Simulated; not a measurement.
# Ba2Ru2Na2H6, a composed functional: a self-consistent calculation at fixed positions

Program: an electronic-structure code (development build), plane waves with its own PAW datasets. The cell is a known structure type with other elements put in, at an estimated volume. It was generated, and needn't be a real material.

## Input

Lengths are in Å, energies in eV and positions fractional. Keys for the starting density, mixing and convergence are left out.

```yaml
crystal:
  lattice:
    - [3.02897, 5.246329, 0.0]
    - [-3.02897, 5.246329, 0.0]
    - [0.0, 0.0, 6.070962]
  atoms:
    - { symbol: Ba, position: [0.6667, 0.6666, 0.25] }
    - { symbol: Ba, position: [0.3334, 0.3333, 0.75] }
    - { symbol: Ru, position: [0.3333, 0.3334, 0.25] }
    - { symbol: Ru, position: [0.6666, 0.6667, 0.75] }
    - { symbol: Na, position: [0.0, 0.0, 0.0] }
    - { symbol: Na, position: [0.0, 0.0, 0.5] }
    - { symbol: H, position: [0.1563, 0.1562, 0.25] }
    - { symbol: H, position: [0.8438, 0.3125, 0.75] }
    - { symbol: H, position: [0.6875, 0.1563, 0.25] }
    - { symbol: H, position: [0.8437, 0.8438, 0.75] }
    - { symbol: H, position: [0.1562, 0.6875, 0.25] }
    - { symbol: H, position: [0.3125, 0.8437, 0.75] }
kpoints:
  mp_grid: { grid: [4, 4, 3], shift: [0.0, 0.0, 0.0] }
magnetization:
  spin_polarized: false
scf:
  occupations: { method: methfessel_paxton, width: 0.0113 }
  lower_state_search: "off"
hamiltonian:
  pseudopotentials: { kind: paw }
  xc: { exchange: r2scan, correlation: pbe }
basis:
  ecutwfc: 500
```

## Result

- Free energy: -26781.0092 eV per cell, -2231.7508 eV per atom (its zero depends on the PAW datasets)
- Energy extrapolated to zero smearing: -26781.0090 eV per cell
- Valence electrons: 76
- k-points at the start of the run: 20
- Spin: not polarised

Electrons near each atom are the smooth valence density's integral over a sphere (radii in Å: Ba 1.40, Ru 1.40, Na 1.40, H 0.66). The spheres may overlap, only waves up to 11 Å⁻¹ are summed, and the values aren't ionic charges.

| Atom | Electrons |
|---|---|
| Ba 1 | 7.40 |
| Ba 2 | 7.40 |
| Ru 3 | 15.03 |
| Ru 4 | 15.03 |
| Na 5 | 8.34 |
| Na 6 | 8.34 |
| H 7 | 0.65 |
| H 8 | 0.65 |
| H 9 | 0.65 |
| H 10 | 0.65 |
| H 11 | 0.65 |
| H 12 | 0.65 |

Long-wave Fourier components of the smooth valence density, as its integral over the cell times exp(-iG·r), in electrons:

| h k l | d, Å | Re | Im |
|---|---|---|---|
| 0 1 0 | 5.246 | -3.12 | 0.00 |
| 1 0 0 | 5.246 | -3.12 | 0.00 |
| 1 1 0 | 5.246 | -3.11 | 0.00 |
| 0 1 1 | 3.970 | -13.0 | 0.01 |
| 0 1 -1 | 3.970 | 13.0 | -0.01 |
| 1 0 1 | 3.970 | -13.0 | -0.01 |
| 1 0 -1 | 3.970 | 13.0 | 0.01 |
| 1 1 1 | 3.970 | 13.0 | 0.00 |
| 1 1 -1 | 3.970 | -13.0 | 0.00 |
| 0 0 2 | 3.035 | -17.0 | 0.00 |
| 1 -1 0 | 3.029 | 38.5 | 0.01 |
| 1 2 0 | 3.029 | 38.5 | 0.00 |
| 2 1 0 | 3.029 | 38.5 | 0.00 |
| 0 1 2 | 2.627 | 22.4 | 0.00 |

This state isn't known to be the ground state.
